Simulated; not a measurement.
# O12V4Co4, PBE +U: a self-consistent calculation at fixed positions

Program: an electronic-structure code (development build), plane waves with its own PAW datasets. The cell is a known structure type with other elements put in, at an estimated volume. It was generated, and needn't be a real material.

## Input

Lengths are in Å, energies in eV and positions fractional. Keys for the starting density, mixing and convergence are left out.

```yaml
crystal:
  lattice:
    - [2.30245929, -4.42298716, 0.0]
    - [0.0, 5.62157084, -8.23738884]
    - [5.39947198, 0.0, 0.0]
  atoms:
    - { symbol: O, position: [0.823, 0.3895, 0.735] }
    - { symbol: O, position: [0.823, 0.8895, 0.735] }
    - { symbol: O, position: [0.486, 0.022, 0.735] }
    - { symbol: O, position: [0.486, 0.522, 0.735] }
    - { symbol: O, position: [0.221, 0.221, 0.735] }
    - { symbol: O, position: [0.221, 0.721, 0.735] }
    - { symbol: O, position: [0.177, 0.1105, 0.265] }
    - { symbol: O, position: [0.177, 0.6105, 0.265] }
    - { symbol: O, position: [0.514, 0.478, 0.265] }
    - { symbol: O, position: [0.514, 0.978, 0.265] }
    - { symbol: O, position: [0.779, 0.279, 0.265] }
    - { symbol: O, position: [0.779, 0.779, 0.265] }
    - { symbol: V, position: [0.707, 0.42675, 0.4395] }
    - { symbol: V, position: [0.707, 0.92675, 0.4395] }
    - { symbol: V, position: [0.293, 0.07325, 0.5605] }
    - { symbol: V, position: [0.293, 0.57325, 0.5605] }
    - { symbol: Co, position: [0.2902, 0.32255, 0.0647] }
    - { symbol: Co, position: [0.2902, 0.82255, 0.0647] }
    - { symbol: Co, position: [0.7098, 0.17745, 0.9353] }
    - { symbol: Co, position: [0.7098, 0.67745, 0.9353] }
kpoints:
  mp_grid: { grid: [5, 3, 4], shift: [0.0, 0.0, 0.0] }
magnetization:
  spin_polarized: true
scf:
  occupations: { method: fermi_dirac }
hamiltonian:
  pseudopotentials: { kind: paw }
  xc: pbe
  hubbard:
    projectors: all-electron-ortho-atomic
    sites: [{ species: Co, l: d, u_eff: 3.25 }]
total_charge: 1
basis:
  ecutwfc: 420
```

## Result

- Free energy: -38975.9688 eV per cell, -1948.7984 eV per atom (its zero depends on the PAW datasets)
- Energy extrapolated to zero smearing: -38975.7837 eV per cell
- Valence electrons: 191
- k-points at the start of the run: 31
- Spin: collinear
- Total spin moment of the cell: about 9.0 μB

Electrons near each atom are the smooth valence density's integral over a sphere (radii in Å: O 0.95, V 1.40, Co 1.39). The spheres may overlap, only waves up to 11 Å⁻¹ are summed, and the values aren't ionic charges. The spin moments are the program's own, from other spheres that don't overlap.

| Atom | Electrons | Spin moment, μB |
|---|---|---|
| O 1 | 5.74 | 0.06 |
| O 2 | 5.74 | 0.06 |
| O 3 | 5.74 | 0.06 |
| O 4 | 5.74 | 0.06 |
| O 5 | 5.74 | 0.06 |
| O 6 | 5.74 | 0.06 |
| O 7 | 5.74 | 0.06 |
| O 8 | 5.74 | 0.06 |
| O 9 | 5.74 | 0.06 |
| O 10 | 5.74 | 0.06 |
| O 11 | 5.74 | 0.06 |
| O 12 | 5.74 | 0.06 |
| V 13 | 13.47 | -0.46 |
| V 14 | 13.47 | -0.46 |
| V 15 | 13.47 | -0.46 |
| V 16 | 13.47 | -0.46 |
| Co 17 | 16.50 | 2.50 |
| Co 18 | 16.50 | 2.50 |
| Co 19 | 16.50 | 2.50 |
| Co 20 | 16.50 | 2.50 |

Long-wave Fourier components of the smooth valence density, as its integral over the cell times exp(-iG·r), in electrons:

| h k l | d, Å | Re | Im |
|---|---|---|---|
| 0 0 1 | 4.568 | 9.25 | 0.00 |
| 0 2 0 | 4.119 | -6.39 | 0.00 |
| 1 -2 0 | 4.119 | -6.39 | 0.00 |
| 1 0 1 | 4.119 | -6.39 | 0.00 |
| 0 2 1 | 3.653 | -30.7 | 0.00 |
| 1 0 0 | 3.653 | -30.7 | 0.00 |
| 1 -2 1 | 3.653 | -30.7 | 0.00 |
| 0 2 -1 | 2.684 | -61.4 | 0.00 |
| 1 -2 -1 | 2.684 | -61.4 | 0.00 |
| 1 0 2 | 2.684 | -61.4 | 0.00 |
| 1 -4 0 | 2.493 | 51.1 | 0.00 |
| 1 2 1 | 2.493 | 51.1 | 0.00 |
| 2 -2 1 | 2.493 | 51.1 | 0.00 |
| 1 0 -1 | 2.314 | 1.64 | 0.00 |

This state isn't known to be the ground state.
